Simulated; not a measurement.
# Hg3Lu, a composed functional: a self-consistent calculation at fixed positions

Program: an electronic-structure code (development build), plane waves with its own PAW datasets. The cell is a known structure type with other elements put in, then strained and with its atoms displaced. It was generated, and needn't be a real material.

## Input

Lengths are in Å, energies in eV and positions fractional. Keys for the starting density, mixing and convergence are left out.

```yaml
crystal:
  lattice:
    - [4.673624, -0.141379, 0.014595]
    - [-0.141379, 4.788095, 0.026506]
    - [0.014595, 0.026506, 4.64395]
  atoms:
    - { symbol: Hg, position: [0.004083, 0.503183, 0.470894] }
    - { symbol: Hg, position: [0.51679, 0.003869, 0.493854] }
    - { symbol: Hg, position: [0.506483, 0.50595, 0.019713] }
    - { symbol: Lu, position: [0.019432, 0.990169, 0.994965] }
kpoints:
  mp_grid: { grid: [4, 4, 4], shift: [0.0, 0.0, 0.0] }
magnetization:
  spin_polarized: false
scf:
  occupations: { method: fermi_dirac }
  lower_state_search: "off"
hamiltonian:
  pseudopotentials: { kind: paw }
  xc: { exchange: { rpbe: 0.19, pbe: 0.81 }, correlation: pbe }
basis:
  ecutwfc: 420
```

## Result

- Free energy: -56184.1994 eV per cell, -14046.0499 eV per atom (its zero depends on the PAW datasets)
- Energy extrapolated to zero smearing: -56184.1516 eV per cell
- Valence electrons: 85
- k-points at the start of the run: 36
- Spin: not polarised

Electrons near each atom are the smooth valence density's integral over a sphere (radii in Å: Hg 1.40, Lu 1.40). The spheres may overlap, only waves up to 11 Å⁻¹ are summed, and the values aren't ionic charges.

| Atom | Electrons |
|---|---|
| Hg 1 | 18.56 |
| Hg 2 | 18.56 |
| Hg 3 | 18.55 |
| Lu 4 | 22.64 |

Long-wave Fourier components of the smooth valence density, as its integral over the cell times exp(-iG·r), in electrons:

| h k l | d, Å | Re | Im |
|---|---|---|---|
| 0 1 0 | 4.781 | 4.48 | 1.84 |
| 1 0 0 | 4.667 | 4.44 | -0.58 |
| 0 0 1 | 4.644 | 4.64 | -4.92 |
| 1 -1 0 | 3.444 | 4.22 | -2.21 |
| 0 1 1 | 3.351 | 4.40 | 5.88 |
| 0 1 -1 | 3.312 | 4.27 | -2.48 |
| 1 0 1 | 3.303 | 4.72 | -2.45 |
| 1 0 -1 | 3.281 | 4.47 | -2.98 |
| 1 1 0 | 3.244 | 4.53 | 0.23 |
| 1 -1 -1 | 2.771 | 50.4 | -5.65 |
| 1 -1 1 | 2.762 | 50.5 | -2.37 |
| 1 1 1 | 2.675 | 49.2 | -2.19 |
| 1 1 -1 | 2.644 | 48.5 | -5.32 |
| 0 2 0 | 2.391 | 44.3 | 0.19 |

This state isn't known to be the ground state.
